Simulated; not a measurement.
# Th, r2SCAN: a self-consistent calculation at fixed positions

Program: an electronic-structure code (development build), plane waves with its own PAW datasets. The system is an isolated atom, molecule or cluster in a periodic box.

## Input

Lengths are in Å, energies in eV and positions fractional. Keys for the starting density, mixing and convergence are left out.

```yaml
crystal:
  lattice:
    - [11.389921, 0.0, 0.0]
    - [0.0, 10.498539, 0.0]
    - [0.0, 0.0, 11.522924]
  atoms:
    - { symbol: Th, position: [0.574675, 0.002618, 0.678094] }
kpoints:
  mp_grid: { grid: [1, 1, 1], shift: [0.0, 0.0, 0.0] }
magnetization:
  spin_polarized: false
scf:
  occupations: { method: fermi_dirac }
  lower_state_search: "off"
hamiltonian:
  pseudopotentials: { kind: paw }
  xc: r2scan
basis:
  ecutwfc: 500
```

## Result

- Free energy: -13237.5994 eV per cell, -13237.5994 eV per atom (its zero depends on the PAW datasets)
- Energy extrapolated to zero smearing: -13237.3698 eV per cell
- Valence electrons: 12
- k-points at the start of the run: 1
- Spin: not polarised

Electrons near each atom are the smooth valence density's integral over a sphere (radii in Å: Th 1.40). The spheres may overlap, only waves up to 11 Å⁻¹ are summed, and the values aren't ionic charges.

| Atom | Electrons |
|---|---|
| Th 1 | 8.35 |

Long-wave Fourier components of the smooth valence density, as its integral over the cell times exp(-iG·r), in electrons:

| h k l | d, Å | Re | Im |
|---|---|---|---|
| 0 0 1 | 11.523 | -4.73 | 9.76 |
| 1 0 0 | 11.390 | -9.65 | 4.89 |
| 0 1 0 | 10.498 | 10.6 | -0.17 |
| 1 0 1 | 8.101 | -0.17 | -9.82 |
| 1 0 -1 | 8.101 | 7.82 | 5.94 |
| 0 1 1 | 7.761 | -4.08 | 8.78 |
| 0 1 -1 | 7.761 | -4.37 | -8.64 |
| 1 1 0 | 7.720 | -8.51 | 4.49 |
| 1 -1 0 | 7.720 | -8.66 | 4.21 |
| 1 1 1 | 6.413 | -0.30 | -8.81 |
| 1 1 -1 | 6.413 | 7.10 | 5.21 |
| 1 -1 1 | 6.413 | -0.01 | -8.81 |
| 1 -1 -1 | 6.413 | 6.92 | 5.44 |
| 0 0 2 | 5.761 | -5.10 | -6.48 |

This state isn't known to be the ground state.
